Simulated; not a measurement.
# Ta, r2SCAN: a self-consistent calculation at fixed positions

Program: an electronic-structure code (development build), plane waves with its own PAW datasets. The cell is a known structure type with other elements put in, at an estimated volume. It was generated, and needn't be a real material.

## Input

Lengths are in Å, energies in eV and positions fractional. Keys for the starting density, mixing and convergence are left out.

```yaml
crystal:
  lattice:
    - [-1.691678, 1.691678, 1.691678]
    - [1.691678, -1.691678, 1.691678]
    - [1.691678, 1.691678, -1.691678]
  atoms:
    - { symbol: Ta, position: [0.0, 0.0, 0.0] }
kpoints:
  mp_grid: { grid: [7, 7, 7], shift: [0.5, 0.5, 0.5] }
magnetization:
  spin_polarized: false
scf:
  occupations: { method: fermi_dirac }
  lower_state_search: "off"
hamiltonian:
  pseudopotentials: { kind: paw }
  xc: r2scan
basis:
  ecutwfc: 500
```

## Result

- Free energy: -9944.2737 eV per cell, -9944.2737 eV per atom (its zero depends on the PAW datasets)
- Energy extrapolated to zero smearing: -9944.2507 eV per cell
- Valence electrons: 13
- k-points at the start of the run: 20
- Spin: not polarised

Electrons near each atom are the smooth valence density's integral over a sphere (radii in Å: Ta 1.40). The spheres may overlap, only waves up to 11 Å⁻¹ are summed, and the values aren't ionic charges.

| Atom | Electrons |
|---|---|
| Ta 1 | 11.17 |

Long-wave Fourier components of the smooth valence density, as its integral over the cell times exp(-iG·r), in electrons:

| h k l | d, Å | Re | Im |
|---|---|---|---|
| 0 0 1 | 2.392 | 4.73 | 0.00 |
| 0 1 0 | 2.392 | 4.73 | 0.00 |
| 0 1 -1 | 2.392 | 4.73 | 0.00 |
| 1 0 0 | 2.392 | 4.73 | 0.00 |
| 1 0 -1 | 2.392 | 4.73 | 0.00 |
| 1 -1 0 | 2.392 | 4.73 | 0.00 |
| 1 1 -1 | 1.692 | 2.34 | 0.00 |
| 1 -1 1 | 1.692 | 2.34 | 0.00 |
| 1 -1 -1 | 1.692 | 2.34 | 0.00 |
| 0 1 1 | 1.381 | 1.14 | 0.00 |
| 0 1 -2 | 1.381 | 1.14 | 0.00 |
| 0 2 -1 | 1.381 | 1.14 | 0.00 |
| 1 0 1 | 1.381 | 1.14 | 0.00 |
| 1 0 -2 | 1.381 | 1.14 | 0.00 |

This state isn't known to be the ground state.
